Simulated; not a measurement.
# Cd2Al4Pd8, RPBE: a self-consistent calculation at fixed positions

Program: an electronic-structure code (development build), plane waves with its own PAW datasets. The cell is a known structure type with other elements put in, at an estimated volume. It was generated, and needn't be a real material.

## Input

Lengths are in Å, energies in eV and positions fractional. Keys for the starting density, mixing and convergence are left out.

```yaml
crystal:
  lattice:
    - [0.0, 4.656266, 4.656266]
    - [4.656266, 0.0, 4.656266]
    - [4.656266, 4.656266, 0.0]
  atoms:
    - { symbol: Cd, position: [0.125, 0.125, 0.125] }
    - { symbol: Cd, position: [0.875, 0.875, 0.875] }
    - { symbol: Al, position: [0.5, 0.5, 0.5] }
    - { symbol: Al, position: [0.0, 0.5, 0.5] }
    - { symbol: Al, position: [0.5, 0.5, 0.0] }
    - { symbol: Al, position: [0.5, 0.0, 0.5] }
    - { symbol: Pd, position: [0.2644, 0.2644, 0.2644] }
    - { symbol: Pd, position: [0.2932, 0.7356, 0.7356] }
    - { symbol: Pd, position: [0.2644, 0.2644, 0.7068] }
    - { symbol: Pd, position: [0.7356, 0.2932, 0.7356] }
    - { symbol: Pd, position: [0.7068, 0.2644, 0.2644] }
    - { symbol: Pd, position: [0.7356, 0.7356, 0.7356] }
    - { symbol: Pd, position: [0.2644, 0.7068, 0.2644] }
    - { symbol: Pd, position: [0.7356, 0.7356, 0.2932] }
kpoints:
  mp_grid: { grid: [4, 4, 4], shift: [0.0, 0.0, 0.0] }
magnetization:
  spin_polarized: false
scf:
  occupations: { method: fermi_dirac }
  lower_state_search: "off"
hamiltonian:
  pseudopotentials: { kind: paw }
  xc: rpbe
basis:
  ecutwfc: 420
```

## Result

- Free energy: -74518.3947 eV per cell, -5322.7425 eV per atom (its zero depends on the PAW datasets)
- Energy extrapolated to zero smearing: -74518.3517 eV per cell
- Valence electrons: 196
- k-points at the start of the run: 8
- Spin: not polarised

Electrons near each atom are the smooth valence density's integral over a sphere (radii in Å: Cd 1.40, Al 1.40, Pd 1.40). The spheres may overlap, only waves up to 11 Å⁻¹ are summed, and the values aren't ionic charges.

| Atom | Electrons |
|---|---|
| Cd 1 | 19.76 |
| Cd 2 | 19.76 |
| Al 3 | 4.03 |
| Al 4 | 4.03 |
| Al 5 | 4.03 |
| Al 6 | 4.03 |
| Pd 7 | 17.94 |
| Pd 8 | 17.94 |
| Pd 9 | 17.94 |
| Pd 10 | 17.94 |
| Pd 11 | 17.94 |
| Pd 12 | 17.94 |
| Pd 13 | 17.94 |
| Pd 14 | 17.94 |

Long-wave Fourier components of the smooth valence density, as its integral over the cell times exp(-iG·r), in electrons:

| h k l | d, Å | Re | Im |
|---|---|---|---|
| 0 0 1 | 5.377 | 4.04 | 0.00 |
| 0 1 0 | 5.377 | 4.04 | 0.00 |
| 1 0 0 | 5.377 | 4.04 | 0.00 |
| 1 1 1 | 5.377 | -4.04 | 0.00 |
| 0 1 -1 | 3.292 | 31.7 | 0.00 |
| 1 0 -1 | 3.292 | 31.7 | 0.00 |
| 1 1 2 | 3.292 | -31.7 | 0.00 |
| 1 -1 0 | 3.292 | 31.7 | 0.00 |
| 1 2 1 | 3.292 | -31.7 | 0.00 |
| 2 1 1 | 3.292 | -31.7 | 0.00 |
| 0 1 2 | 2.808 | -14.7 | 0.00 |
| 0 2 1 | 2.808 | -14.7 | 0.00 |
| 1 0 2 | 2.808 | -14.7 | 0.00 |
| 1 1 -1 | 2.808 | 14.7 | 0.00 |

This state isn't known to be the ground state.
